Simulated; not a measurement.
# Zr8O16, PBE +U: a self-consistent calculation at fixed positions

Program: an electronic-structure code (development build), plane waves with its own PAW datasets. The cell is a crystal's, with a point defect. It was generated, and needn't be a real material.

## Input

Lengths are in Å, energies in eV and positions fractional. Keys for the starting density, mixing and convergence are left out.

```yaml
crystal:
  lattice:
    - [0.0, 5.14266739, 5.14266739]
    - [5.14266739, 0.0, 5.14266739]
    - [5.14266739, 5.14266739, 0.0]
  atoms:
    - { symbol: Zr, position: [0.006677359, 0.006677359, 0.006677359] }
    - { symbol: Zr, position: [0.006677359, 0.006677359, 0.479967924] }
    - { symbol: Zr, position: [0.006677359, 0.479967924, 0.006677359] }
    - { symbol: Zr, position: [0.0, 0.5, 0.5] }
    - { symbol: Zr, position: [0.479967924, 0.006677359, 0.006677359] }
    - { symbol: Zr, position: [0.5, 0.0, 0.5] }
    - { symbol: Zr, position: [0.5, 0.5, 0.0] }
    - { symbol: Zr, position: [0.5, 0.5, 0.5] }
    - { symbol: O, position: [0.125, 0.125, 0.125] }
    - { symbol: O, position: [0.125, 0.125, 0.625] }
    - { symbol: O, position: [0.125, 0.625, 0.125] }
    - { symbol: O, position: [0.125, 0.625, 0.625] }
    - { symbol: O, position: [0.625, 0.125, 0.125] }
    - { symbol: O, position: [0.625, 0.125, 0.625] }
    - { symbol: O, position: [0.625, 0.625, 0.125] }
    - { symbol: O, position: [0.625, 0.625, 0.625] }
    - { symbol: O, position: [0.375, 0.375, 0.375] }
    - { symbol: O, position: [0.375, 0.375, 0.875] }
    - { symbol: O, position: [0.375, 0.875, 0.375] }
    - { symbol: O, position: [0.375, 0.875, 0.875] }
    - { symbol: O, position: [0.875, 0.375, 0.375] }
    - { symbol: O, position: [0.875, 0.375, 0.875] }
    - { symbol: O, position: [0.875, 0.875, 0.375] }
    - { symbol: O, position: [0.875, 0.875, 0.875], spin: 1.0 }
kpoints:
  mp_grid: { grid: [3, 3, 3], shift: [0.0, 0.0, 0.0] }
magnetization:
  spin_polarized: true
scf:
  occupations: { method: fermi_dirac }
hamiltonian:
  pseudopotentials: { kind: paw }
  xc: pbe
  hubbard:
    projectors: all-electron-ortho-atomic
    sites: [{ species: O, l: p, u_eff: 7.91 }]
basis:
  ecutwfc: 420
total_charge: 1
```

## Result

- Free energy: -42550.9638 eV per cell, -1772.9568 eV per atom (its zero depends on the PAW datasets)
- Energy extrapolated to zero smearing: -42550.9638 eV per cell
- Valence electrons: 191
- k-points at the start of the run: 14 (the crystal's symmetry wasn't imposed)
- Spin: collinear
- Total spin moment of the cell: about 0.9 μB

Electrons near each atom are the smooth valence density's integral over a sphere (radii in Å: Zr 1.40, O 0.95). The spheres may overlap, only waves up to 11 Å⁻¹ are summed, and the values aren't ionic charges. The spin moments are the program's own, from other spheres that don't overlap.

| Atom | Electrons | Spin moment, μB |
|---|---|---|
| Zr 1 | 9.89 | 0.00 |
| Zr 2 | 9.89 | 0.00 |
| Zr 3 | 9.89 | 0.00 |
| Zr 4 | 9.83 | 0.00 |
| Zr 5 | 9.89 | 0.00 |
| Zr 6 | 9.83 | 0.00 |
| Zr 7 | 9.83 | 0.00 |
| Zr 8 | 9.83 | 0.00 |
| O 9 | 5.98 | 0.01 |
| O 10 | 5.85 | 0.06 |
| O 11 | 5.86 | 0.00 |
| O 12 | 5.86 | 0.00 |
| O 13 | 5.86 | 0.00 |
| O 14 | 5.86 | 0.00 |
| O 15 | 5.85 | 0.06 |
| O 16 | 5.87 | 0.00 |
| O 17 | 5.87 | 0.01 |
| O 18 | 5.88 | 0.00 |
| O 19 | 5.89 | 0.00 |
| O 20 | 5.89 | 0.00 |
| O 21 | 5.89 | 0.00 |
| O 22 | 5.89 | 0.00 |
| O 23 | 5.88 | 0.00 |
| O 24 | 5.56 | 0.82 |

Long-wave Fourier components of the smooth valence density, as its integral over the cell times exp(-iG·r), in electrons:

| h k l | d, Å | Re | Im |
|---|---|---|---|
| 0 0 1 | 5.938 | -0.15 | -2.43 |
| 0 1 0 | 5.938 | -0.15 | -2.43 |
| 1 0 0 | 5.938 | -0.15 | -2.43 |
| 1 1 1 | 5.938 | 0.15 | -2.43 |
| 0 1 1 | 5.143 | 0.00 | -3.09 |
| 1 0 1 | 5.143 | 0.00 | -3.09 |
| 1 1 0 | 5.143 | 0.00 | -2.96 |
| 0 1 -1 | 3.636 | -0.05 | 0.00 |
| 1 0 -1 | 3.636 | -0.05 | 0.00 |
| 1 1 2 | 3.636 | 0.20 | 0.00 |
| 1 -1 0 | 3.636 | -0.20 | 0.00 |
| 1 2 1 | 3.636 | 0.05 | 0.00 |
| 2 1 1 | 3.636 | 0.05 | 0.00 |
| 0 1 2 | 3.101 | 0.02 | -0.70 |

This state isn't known to be the ground state.
